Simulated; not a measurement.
# YRbS2, a composed functional: a self-consistent calculation at fixed positions

Program: an electronic-structure code (development build), plane waves with its own PAW datasets. The cell is a slab in vacuum. It was generated, and needn't be a real material.

## Input

Lengths are in Å, energies in eV and positions fractional. Keys for the starting density, mixing and convergence are left out.

```yaml
crystal:
  lattice:
    - [4.139746, 0.0, 0.0]
    - [-2.063028, -7.866393, 0.0]
    - [0.0, 0.0, 19.53284736]
  atoms:
    - { symbol: "Y", position: [0.25529, 0.553519, 0.52531501] }
    - { symbol: Rb, position: [0.979768, 0.018561, 0.43516441] }
    - { symbol: S, position: [0.797675, 0.77937, 0.56483559] }
    - { symbol: S, position: [0.565155, 0.31446, 0.47417835] }
kpoints:
  mp_grid: { grid: [5, 3, 1], shift: [0.5, 0.0, 0.0] }
magnetization:
  spin_polarized: false
scf:
  occupations: { method: fermi_dirac }
  lower_state_search: "off"
hamiltonian:
  pseudopotentials: { kind: paw }
  xc: { exchange: { rpw86: 0.2, pbe: 0.8 }, correlation: vwn5 }
efield:
  axis: 3
  dipole_correction: true
basis:
  ecutwfc: 420
```

## Result

- Free energy: -9066.9743 eV per cell, -2266.7436 eV per atom (its zero depends on the PAW datasets)
- Energy extrapolated to zero smearing: -9066.9739 eV per cell
- Valence electrons: 32
- k-points at the start of the run: 8
- Spin: not polarised

Electrons near each atom are the smooth valence density's integral over a sphere (radii in Å: Y 1.40, Rb 1.40, S 1.32). The spheres may overlap, only waves up to 11 Å⁻¹ are summed, and the values aren't ionic charges.

| Atom | Electrons |
|---|---|
| Y 1 | 8.67 |
| Rb 2 | 7.47 |
| S 3 | 5.25 |
| S 4 | 5.26 |

Long-wave Fourier components of the smooth valence density, as its integral over the cell times exp(-iG·r), in electrons:

| h k l | d, Å | Re | Im |
|---|---|---|---|
| 0 0 1 | 19.533 | -29.9 | -0.28 |
| 0 0 2 | 9.766 | 24.4 | 0.44 |
| 0 1 0 | 7.866 | -2.33 | 2.44 |
| 0 1 1 | 7.297 | -1.08 | -5.44 |
| 0 1 -1 | 7.297 | 6.75 | 1.34 |
| 0 0 3 | 6.511 | -16.9 | -0.37 |
| 0 1 2 | 6.126 | 2.77 | 7.14 |
| 0 1 -2 | 6.126 | -11.1 | -5.03 |
| 0 1 3 | 5.016 | -2.67 | -7.45 |
| 0 1 -3 | 5.016 | 14.2 | 7.81 |
| 0 0 4 | 4.883 | 9.43 | 0.01 |
| 0 1 4 | 4.149 | 1.35 | 6.65 |
| 0 1 -4 | 4.149 | -15.5 | -9.14 |
| 1 0 0 | 4.004 | 2.69 | -0.39 |

This state isn't known to be the ground state.
